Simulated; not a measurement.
# Mn2S2Sb2, a composed functional: a self-consistent calculation at fixed positions

Program: an electronic-structure code (development build), plane waves with its own PAW datasets. The cell is a known structure type with other elements put in, at an estimated volume. It was generated, and needn't be a real material.

## Input

Lengths are in Å, energies in eV and positions fractional. Keys for the starting density, mixing and convergence are left out.

```yaml
crystal:
  lattice:
    - [3.76733603, 0.0, 0.0]
    - [0.0, 3.76733603, 0.0]
    - [0.0, 0.0, 8.33156984]
  atoms:
    - { symbol: Mn, position: [0.0, 0.5, 0.276], spin: 4.5 }
    - { symbol: Mn, position: [0.5, 0.0, 0.724], spin: -4.5 }
    - { symbol: S, position: [0.0, 0.5, 0.622] }
    - { symbol: S, position: [0.5, 0.0, 0.378] }
    - { symbol: Sb, position: [0.0, 0.0, 0.0] }
    - { symbol: Sb, position: [0.5, 0.5, 0.0] }
kpoints:
  mp_grid: { grid: [3, 3, 1], shift: [0, 0, 0] }
magnetization:
  spin_polarized: true
scf:
  occupations: { method: fermi_dirac }
hamiltonian:
  pseudopotentials: { kind: paw }
  xc:
    exchange: pbe
    correlation: pbe
    exx: { coeff: 0.306, omega: 0.147 }
basis:
  ecutwfc: 420
```

## Result

The hybrid ran on the mesh above. Its free energy and density were then corrected to a 5×5×2 mesh, by adding the change that a PBE run showed between the two meshes.

- Free energy: -22580.3417 eV per cell, -3763.3903 eV per atom (its zero depends on the PAW datasets)
- Valence electrons: 72
- k-points at the start of the run: 3
- Spin: collinear
- Total spin moment of the cell: about -8.3 μB

Electrons near each atom are the smooth valence density's integral over a sphere (radii in Å: Mn 1.40, S 1.32, Sb 1.40). The spheres may overlap, only waves up to 11 Å⁻¹ are summed, and the values aren't ionic charges. The spin moments are the program's own, from other spheres that don't overlap.

| Atom | Electrons | Spin moment, μB |
|---|---|---|
| Mn 1 | 13.77 | -4.49 |
| Mn 2 | 13.77 | -4.49 |
| S 3 | 5.19 | 0.19 |
| S 4 | 5.19 | 0.19 |
| Sb 5 | 13.48 | 0.15 |
| Sb 6 | 13.48 | 0.15 |

Long-wave Fourier components of the smooth valence density, as its integral over the cell times exp(-iG·r), in electrons:

| h k l | d, Å | Re | Im |
|---|---|---|---|
| 0 0 1 | 8.332 | 15.0 | 0.00 |
| 0 0 2 | 4.166 | -0.46 | 0.00 |
| 0 1 1 | 3.433 | 0.00 | 17.3 |
| 0 1 -1 | 3.433 | 0.00 | -17.3 |
| 1 0 1 | 3.433 | 0.00 | -17.3 |
| 1 0 -1 | 3.433 | 0.00 | 17.3 |
| 0 1 2 | 2.794 | 0.00 | -1.65 |
| 0 1 -2 | 2.794 | 0.00 | 1.65 |
| 1 0 2 | 2.794 | 0.00 | 1.65 |
| 1 0 -2 | 2.794 | 0.00 | -1.65 |
| 0 0 3 | 2.777 | 28.7 | 0.00 |
| 1 1 0 | 2.664 | -7.22 | 0.00 |
| 1 -1 0 | 2.664 | -7.22 | 0.00 |
| 1 1 1 | 2.537 | 20.8 | 0.00 |

This state isn't known to be the ground state.
